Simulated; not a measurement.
# B2Y2Al, r2SCANh: a self-consistent calculation at fixed positions

Program: an electronic-structure code (development build), plane waves with its own PAW datasets. The cell is a known structure type with other elements put in, at an estimated volume. It was generated, and needn't be a real material.

## Input

Lengths are in Å, energies in eV and positions fractional. Keys for the starting density, mixing and convergence are left out.

```yaml
crystal:
  lattice:
    - [0.0, 0.0, 3.784171]
    - [4.047194, -2.68536, 1.892085]
    - [4.047194, 2.68536, -1.892085]
  atoms:
    - { symbol: B, position: [0.7898, 0.7102, 0.2898] }
    - { symbol: B, position: [0.2102, 0.2898, 0.7102] }
    - { symbol: "Y", position: [0.5, 0.71145, 0.71145] }
    - { symbol: "Y", position: [0.5, 0.28855, 0.28855] }
    - { symbol: Al, position: [0.0, 0.0, 0.0] }
kpoints:
  mp_grid: { grid: [4, 2, 2], shift: [0, 0, 0] }
magnetization:
  spin_polarized: false
scf:
  occupations: { method: fermi_dirac }
hamiltonian:
  pseudopotentials: { kind: paw }
  xc: r2scanh
basis:
  ecutwfc: 500
```

## Result

The hybrid ran on the mesh above. Its free energy and density were then corrected to a 6×4×4 mesh, by adding the change that an r2SCAN run showed between the two meshes.

- Free energy: -8573.4920 eV per cell, -1714.6984 eV per atom (its zero depends on the PAW datasets)
- Valence electrons: 31
- k-points at the start of the run: 9
- Spin: not polarised

Electrons near each atom are the smooth valence density's integral over a sphere (radii in Å: B 1.15, Y 1.40, Al 1.40). The spheres may overlap, only waves up to 11 Å⁻¹ are summed, and the values aren't ionic charges.

| Atom | Electrons |
|---|---|
| B 1 | 2.56 |
| B 2 | 2.56 |
| Y 3 | 8.97 |
| Y 4 | 8.97 |
| Al 5 | 2.26 |

Long-wave Fourier components of the smooth valence density, as its integral over the cell times exp(-iG·r), in electrons:

| h k l | d, Å | Re | Im |
|---|---|---|---|
| 0 1 0 | 4.475 | -3.18 | 0.00 |
| 0 0 1 | 4.475 | -3.18 | 0.00 |
| 0 1 1 | 4.047 | -7.22 | 0.00 |
| 1 0 -1 | 3.428 | 0.32 | 0.00 |
| 1 1 0 | 3.428 | 0.32 | 0.00 |
| 1 0 0 | 3.093 | -9.48 | 0.00 |
| 1 1 -1 | 3.093 | -9.48 | 0.00 |
| 0 1 -1 | 2.685 | 7.26 | 0.00 |
| 1 1 1 | 2.458 | 7.69 | 0.00 |
| 1 2 0 | 2.458 | 7.69 | 0.00 |
| 1 -1 -1 | 2.458 | 7.69 | 0.00 |
| 1 0 -2 | 2.458 | 7.69 | 0.00 |
| 0 2 1 | 2.411 | 4.94 | 0.00 |
| 0 1 2 | 2.411 | 4.94 | 0.00 |

This state isn't known to be the ground state.
